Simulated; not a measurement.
# AlBa2, a composed functional: a self-consistent calculation at fixed positions

Program: an electronic-structure code (development build), plane waves with its own PAW datasets. The cell is a known structure type with other elements put in, at an estimated volume. It was generated, and needn't be a real material.

## Input

Lengths are in Å, energies in eV and positions fractional. Keys for the starting density, mixing and convergence are left out.

```yaml
crystal:
  lattice:
    - [0.0, 4.200102, 0.0]
    - [4.200102, 0.0, 0.0]
    - [2.100051, 2.100051, -7.472092]
  atoms:
    - { symbol: Al, position: [0.0, 0.0, 0.0] }
    - { symbol: Ba, position: [0.37, 0.37, 0.26] }
    - { symbol: Ba, position: [0.63, 0.63, 0.74] }
kpoints:
  mp_grid: { grid: [3, 3, 1], shift: [0, 0, 0] }
magnetization:
  spin_polarized: false
scf:
  occupations: { method: fermi_dirac }
hamiltonian:
  pseudopotentials: { kind: paw }
  xc:
    exchange: pbe
    correlation: pbe
    exx: { coeff: 0.453, omega: 0.121 }
basis:
  ecutwfc: 420
```

## Result

The hybrid ran on the mesh above. Its free energy and density were then corrected to a 5×5×3 mesh, by adding the change that a PBE run showed between the two meshes.

- Free energy: -12455.1552 eV per cell, -4151.7184 eV per atom (its zero depends on the PAW datasets)
- Valence electrons: 23
- k-points at the start of the run: 4
- Spin: not polarised

Electrons near each atom are the smooth valence density's integral over a sphere (radii in Å: Al 1.40, Ba 1.40). The spheres may overlap, only waves up to 11 Å⁻¹ are summed, and the values aren't ionic charges.

| Atom | Electrons |
|---|---|
| Al 1 | 1.78 |
| Ba 2 | 7.35 |
| Ba 3 | 7.35 |

Long-wave Fourier components of the smooth valence density, as its integral over the cell times exp(-iG·r), in electrons:

| h k l | d, Å | Re | Im |
|---|---|---|---|
| 0 0 1 | 7.472 | 1.52 | 0.00 |
| 0 1 0 | 4.043 | -5.79 | 0.00 |
| 0 1 1 | 4.043 | -5.79 | 0.00 |
| 1 0 0 | 4.043 | -5.79 | 0.00 |
| 1 0 1 | 4.043 | -5.79 | 0.00 |
| 0 0 2 | 3.736 | -8.55 | 0.00 |
| 0 1 2 | 3.211 | 6.35 | 0.00 |
| 0 1 -1 | 3.211 | 6.41 | 0.00 |
| 1 0 2 | 3.211 | 6.35 | 0.00 |
| 1 0 -1 | 3.211 | 6.41 | 0.00 |
| 1 1 1 | 2.970 | 7.11 | 0.00 |
| 1 -1 0 | 2.970 | 7.15 | 0.00 |
| 1 1 0 | 2.760 | -0.34 | 0.00 |
| 1 1 2 | 2.760 | -0.38 | 0.00 |

This state isn't known to be the ground state.
